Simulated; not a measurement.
# Ga2Ge2Li2Cd3Nb, r2SCAN: a self-consistent calculation at fixed positions

Program: an electronic-structure code (development build), plane waves with its own PAW datasets. The cell is a stack of two films. It was generated, and needn't be a real material.

## Input

Lengths are in Å, energies in eV and positions fractional. Keys for the starting density, mixing and convergence are left out.

```yaml
crystal:
  lattice:
    - [4.210993, -0.101457, 0.033317]
    - [0.154108, -6.541168, 0.077674]
    - [0.056833, -0.087231, 7.220967]
  atoms:
    - { symbol: Ga, position: [0.791504, 0.134554, 0.461891] }
    - { symbol: Ga, position: [0.278871, 0.635037, 0.276232] }
    - { symbol: Ge, position: [0.807826, 0.53057, 0.440898] }
    - { symbol: Ge, position: [0.297815, 0.007428, 0.282154] }
    - { symbol: Li, position: [0.798407, 0.324976, 0.085521] }
    - { symbol: Li, position: [0.801655, 0.832652, 0.078813] }
    - { symbol: Cd, position: [0.829757, 0.122839, 0.87333] }
    - { symbol: Cd, position: [0.821638, 0.6168, 0.876183] }
    - { symbol: Cd, position: [0.345008, 0.352339, 0.678259] }
    - { symbol: Nb, position: [0.371891, 0.862649, 0.694998] }
kpoints:
  mp_grid: { grid: [4, 3, 3], shift: [0.0, 0.0, 0.5] }
magnetization:
  spin_polarized: false
scf:
  occupations: { method: fermi_dirac }
  lower_state_search: "off"
hamiltonian:
  pseudopotentials: { kind: paw }
  xc: r2scan
basis:
  ecutwfc: 500
```

## Result

- Free energy: -45960.7798 eV per cell, -4596.0780 eV per atom (its zero depends on the PAW datasets)
- Energy extrapolated to zero smearing: -45960.6953 eV per cell
- Valence electrons: 133
- k-points at the start of the run: 19
- Spin: not polarised

Electrons near each atom are the smooth valence density's integral over a sphere (radii in Å: Ga 1.40, Ge 1.40, Li 1.40, Cd 1.40, Nb 1.40). The spheres may overlap, only waves up to 11 Å⁻¹ are summed, and the values aren't ionic charges.

| Atom | Electrons |
|---|---|
| Ga 1 | 12.03 |
| Ga 2 | 12.09 |
| Ge 3 | 12.96 |
| Ge 4 | 12.92 |
| Li 5 | 3.26 |
| Li 6 | 3.36 |
| Cd 7 | 18.93 |
| Cd 8 | 18.93 |
| Cd 9 | 18.76 |
| Nb 10 | 10.98 |

Long-wave Fourier components of the smooth valence density, as its integral over the cell times exp(-iG·r), in electrons:

| h k l | d, Å | Re | Im |
|---|---|---|---|
| 0 0 1 | 7.219 | -9.52 | 18.8 |
| 0 1 0 | 6.534 | -3.75 | -4.79 |
| 0 1 1 | 4.902 | 16.5 | 2.66 |
| 0 1 -1 | 4.789 | -7.60 | 13.0 |
| 1 0 0 | 4.207 | 2.21 | 12.6 |
| 1 0 1 | 3.659 | -2.89 | 13.8 |
| 1 1 0 | 3.616 | 4.54 | -4.46 |
| 1 0 -1 | 3.611 | 25.4 | 15.4 |
| 0 0 2 | 3.609 | -16.0 | 28.9 |
| 1 -1 0 | 3.463 | -8.66 | -3.32 |
| 0 2 0 | 3.267 | 11.8 | -28.0 |
| 1 1 1 | 3.267 | -13.1 | -7.06 |
| 1 1 -1 | 3.200 | 9.13 | 8.65 |
| 0 1 2 | 3.191 | -8.84 | -6.54 |

This state isn't known to be the ground state.
